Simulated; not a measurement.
# AuI, r2SCAN: a self-consistent calculation at fixed positions

Program: an electronic-structure code (development build), plane waves with its own PAW datasets. The cell is a known structure type with other elements put in, then strained and with its atoms displaced. It was generated, and needn't be a real material.

## Input

Lengths are in Å, energies in eV and positions fractional. Keys for the starting density, mixing and convergence are left out.

```yaml
crystal:
  lattice:
    - [3.987555, 0.00164, 0.010274]
    - [0.00164, 3.995822, 0.033741]
    - [0.010274, 0.033741, 3.811025]
  atoms:
    - { symbol: Au, position: [0.026525, 0.895131, 0.013077] }
    - { symbol: I, position: [0.430688, 0.52989, 0.579249] }
kpoints:
  mp_grid: { grid: [5, 5, 5], shift: [0.5, 0.5, 0.0] }
magnetization:
  spin_polarized: false
scf:
  occupations: { method: fermi_dirac }
  lower_state_search: "off"
hamiltonian:
  pseudopotentials: { kind: paw }
  xc: r2scan
basis:
  ecutwfc: 500
```

## Result

- Free energy: -20690.3858 eV per cell, -10345.1929 eV per atom (its zero depends on the PAW datasets)
- Energy extrapolated to zero smearing: -20690.3735 eV per cell
- Valence electrons: 36
- k-points at the start of the run: 63
- Spin: not polarised

Electrons near each atom are the smooth valence density's integral over a sphere (radii in Å: Au 1.40, I 1.40). The spheres may overlap, only waves up to 11 Å⁻¹ are summed, and the values aren't ionic charges.

| Atom | Electrons |
|---|---|
| Au 1 | 17.61 |
| I 2 | 15.05 |

Long-wave Fourier components of the smooth valence density, as its integral over the cell times exp(-iG·r), in electrons:

| h k l | d, Å | Re | Im |
|---|---|---|---|
| 0 1 0 | 3.995 | -0.87 | 11.1 |
| 1 0 0 | 3.987 | 2.87 | -7.62 |
| 0 0 1 | 3.811 | 3.30 | 4.64 |
| 1 1 0 | 2.823 | 19.0 | 7.58 |
| 1 -1 0 | 2.821 | 15.3 | -2.66 |
| 0 1 1 | 2.782 | 16.5 | 0.07 |
| 1 0 1 | 2.762 | 19.9 | -3.27 |
| 1 0 -1 | 2.748 | 16.4 | 6.52 |
| 0 1 -1 | 2.734 | 16.7 | 10.1 |
| 1 1 1 | 2.286 | 0.64 | 5.39 |
| 1 -1 -1 | 2.277 | 3.08 | -12.8 |
| 1 -1 1 | 2.258 | -2.18 | -7.75 |
| 1 1 -1 | 2.252 | 1.71 | -0.44 |
| 0 2 0 | 1.998 | 7.76 | 4.56 |

This state isn't known to be the ground state.
